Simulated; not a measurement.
# Zr16Au7, a composed functional: a self-consistent calculation at fixed positions

Program: an electronic-structure code (development build), plane waves with its own PAW datasets. The cell is a crystal's, with a point defect. It was generated, and needn't be a real material.

## Input

Lengths are in Å, energies in eV and positions fractional. Keys for the starting density, mixing and convergence are left out.

```yaml
crystal:
  lattice:
    - [1.661838, 1.609304, 5.786471]
    - [9.621868, -6.556303, 0.133226]
    - [3.196897, 6.540714, 0.006625]
  atoms:
    - { symbol: Zr, position: [0.706812, 0.106953, 0.431724] }
    - { symbol: Zr, position: [0.696018, 0.351838, 0.66356] }
    - { symbol: Zr, position: [0.715568, 0.595285, 0.923099] }
    - { symbol: Zr, position: [0.678823, 0.851694, 0.178041] }
    - { symbol: Zr, position: [0.683504, 0.218485, 0.010051] }
    - { symbol: Zr, position: [0.644837, 0.492802, 0.302238] }
    - { symbol: Zr, position: [0.662758, 0.717902, 0.53313] }
    - { symbol: Zr, position: [0.722284, 0.94077, 0.779884] }
    - { symbol: Zr, position: [0.345131, 0.07273, 0.208419] }
    - { symbol: Zr, position: [0.29598, 0.256856, 0.519271] }
    - { symbol: Zr, position: [0.252882, 0.546554, 0.741702] }
    - { symbol: Zr, position: [0.33957, 0.806616, 0.954044] }
    - { symbol: Zr, position: [0.364755, 0.168316, 0.859203] }
    - { symbol: Zr, position: [0.293488, 0.390753, 0.059651] }
    - { symbol: Zr, position: [0.27177, 0.673308, 0.316497] }
    - { symbol: Zr, position: [0.264004, 0.93104, 0.599243] }
    - { symbol: Au, position: [0.979009, 0.978115, 0.958719] }
    - { symbol: Au, position: [0.062415, 0.512137, 0.484035] }
    - { symbol: Au, position: [0.038628, 0.776611, 0.716687] }
    - { symbol: Au, position: [0.028545, 0.120827, 0.639671] }
    - { symbol: Au, position: [0.951033, 0.407843, 0.914144] }
    - { symbol: Au, position: [0.021071, 0.577978, 0.12968] }
    - { symbol: Au, position: [0.024753, 0.863266, 0.341177] }
kpoints:
  mp_grid: { grid: [3, 2, 3], shift: [0.0, 0.5, 0.0] }
magnetization:
  spin_polarized: false
scf:
  occupations: { method: fermi_dirac, width: 0.0602 }
  lower_state_search: "off"
hamiltonian:
  pseudopotentials: { kind: paw }
  xc: { exchange: pbe, correlation: lyp }
basis:
  ecutwfc: 420
```

## Result

- Free energy: -158854.9979 eV per cell, -6906.7390 eV per atom (its zero depends on the PAW datasets)
- Energy extrapolated to zero smearing: -158854.8752 eV per cell
- Valence electrons: 325
- k-points at the start of the run: 9
- Spin: not polarised

Electrons near each atom are the smooth valence density's integral over a sphere (radii in Å: Zr 1.40, Au 1.40). The spheres may overlap, only waves up to 11 Å⁻¹ are summed, and the values aren't ionic charges.

| Atom | Electrons |
|---|---|
| Zr 1 | 10.07 |
| Zr 2 | 10.06 |
| Zr 3 | 10.19 |
| Zr 4 | 10.11 |
| Zr 5 | 10.22 |
| Zr 6 | 10.19 |
| Zr 7 | 10.09 |
| Zr 8 | 10.44 |
| Zr 9 | 10.16 |
| Zr 10 | 10.31 |
| Zr 11 | 10.25 |
| Zr 12 | 10.15 |
| Zr 13 | 10.38 |
| Zr 14 | 10.31 |
| Zr 15 | 10.36 |
| Zr 16 | 10.47 |
| Au 17 | 18.30 |
| Au 18 | 18.10 |
| Au 19 | 18.33 |
| Au 20 | 18.31 |
| Au 21 | 18.36 |
| Au 22 | 18.42 |
| Au 23 | 18.14 |

Long-wave Fourier components of the smooth valence density, as its integral over the cell times exp(-iG·r), in electrons:

| h k l | d, Å | Re | Im |
|---|---|---|---|
| 0 1 0 | 11.400 | -0.01 | 20.1 |
| 0 0 1 | 6.702 | 5.21 | 21.7 |
| 0 1 -1 | 6.311 | -23.8 | -17.4 |
| 1 0 0 | 5.775 | 58.3 | -10.9 |
| 0 2 0 | 5.700 | 24.4 | 3.36 |
| 1 1 0 | 5.485 | -1.47 | 24.6 |
| 1 0 1 | 5.482 | -3.70 | 29.7 |
| 0 1 1 | 5.360 | 10.1 | 6.02 |
| 1 -1 1 | 4.966 | -14.8 | 9.51 |
| 1 1 1 | 4.917 | 4.39 | 9.93 |
| 1 -1 0 | 4.872 | -8.97 | -21.1 |
| 0 2 -1 | 4.803 | 20.5 | 27.1 |
| 1 2 0 | 4.391 | 25.1 | 13.5 |
| 0 2 1 | 3.992 | 5.58 | 2.67 |

This state isn't known to be the ground state.
